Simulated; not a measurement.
# OH, a composed functional: a self-consistent calculation at fixed positions

Program: an electronic-structure code (development build), plane waves with its own PAW datasets. The system is an isolated atom, molecule or cluster in a periodic box.

## Input

Lengths are in Å, energies in eV and positions fractional. Keys for the starting density, mixing and convergence are left out.

```yaml
crystal:
  lattice:
    - [8.379972, 0.0, 0.0]
    - [0.0, 8.017231, 0.0]
    - [0.0, 0.0, 8.402323]
  atoms:
    - { symbol: O, position: [0.547610554, 0.484830627, 0.524328168], spin: 1.0 }
    - { symbol: H, position: [0.452389446, 0.515169373, 0.475671832], spin: 0.0 }
kpoints:
  mp_grid: { grid: [1, 1, 1], shift: [0, 0, 0] }
magnetization:
  spin_polarized: true
scf:
  occupations: { method: fermi_dirac, width: 0.0875 }
hamiltonian:
  pseudopotentials: { kind: paw }
  xc: { exchange: pbesol, correlation: pbesol, exx: { coeff: 0.077 } }
basis:
  ecutwfc: 420
```

## Result

- Free energy: -573.7500 eV per cell, -286.8750 eV per atom (its zero depends on the PAW datasets)
- Energy extrapolated to zero smearing: -573.7499 eV per cell
- Valence electrons: 7
- k-points at the start of the run: 1
- Spin: collinear
- Total spin moment of the cell: about 1.0 μB

Electrons near each atom are the smooth valence density's integral over a sphere (radii in Å: O 0.95, H 0.66). The spheres may overlap, only waves up to 11 Å⁻¹ are summed, and the values aren't ionic charges. The spin moments are the program's own, from other spheres that don't overlap.

| Atom | Electrons | Spin moment, μB |
|---|---|---|
| O 1 | 5.53 | 0.29 |
| H 2 | 1.16 | 0.00 |

Long-wave Fourier components of the smooth valence density, as its integral over the cell times exp(-iG·r), in electrons:

| h k l | d, Å | Re | Im |
|---|---|---|---|
| 0 0 1 | 8.402 | -6.57 | 0.83 |
| 1 0 0 | 8.380 | -6.35 | 1.60 |
| 0 1 0 | 8.017 | -6.61 | -0.52 |
| 1 0 1 | 5.933 | 5.72 | -2.26 |
| 1 0 -1 | 5.933 | 6.22 | -0.75 |
| 0 1 1 | 5.800 | 6.35 | -0.30 |
| 0 1 -1 | 5.800 | 6.08 | 1.25 |
| 1 1 0 | 5.793 | 6.17 | -1.04 |
| 1 -1 0 | 5.793 | 5.85 | -1.98 |
| 1 1 1 | 4.769 | -5.70 | 1.72 |
| 1 1 -1 | 4.769 | -5.92 | 0.25 |
| 1 -1 1 | 4.769 | -5.14 | 2.54 |
| 1 -1 -1 | 4.769 | -5.87 | 1.18 |
| 0 0 2 | 4.201 | 5.46 | -1.40 |

This state isn't known to be the ground state.
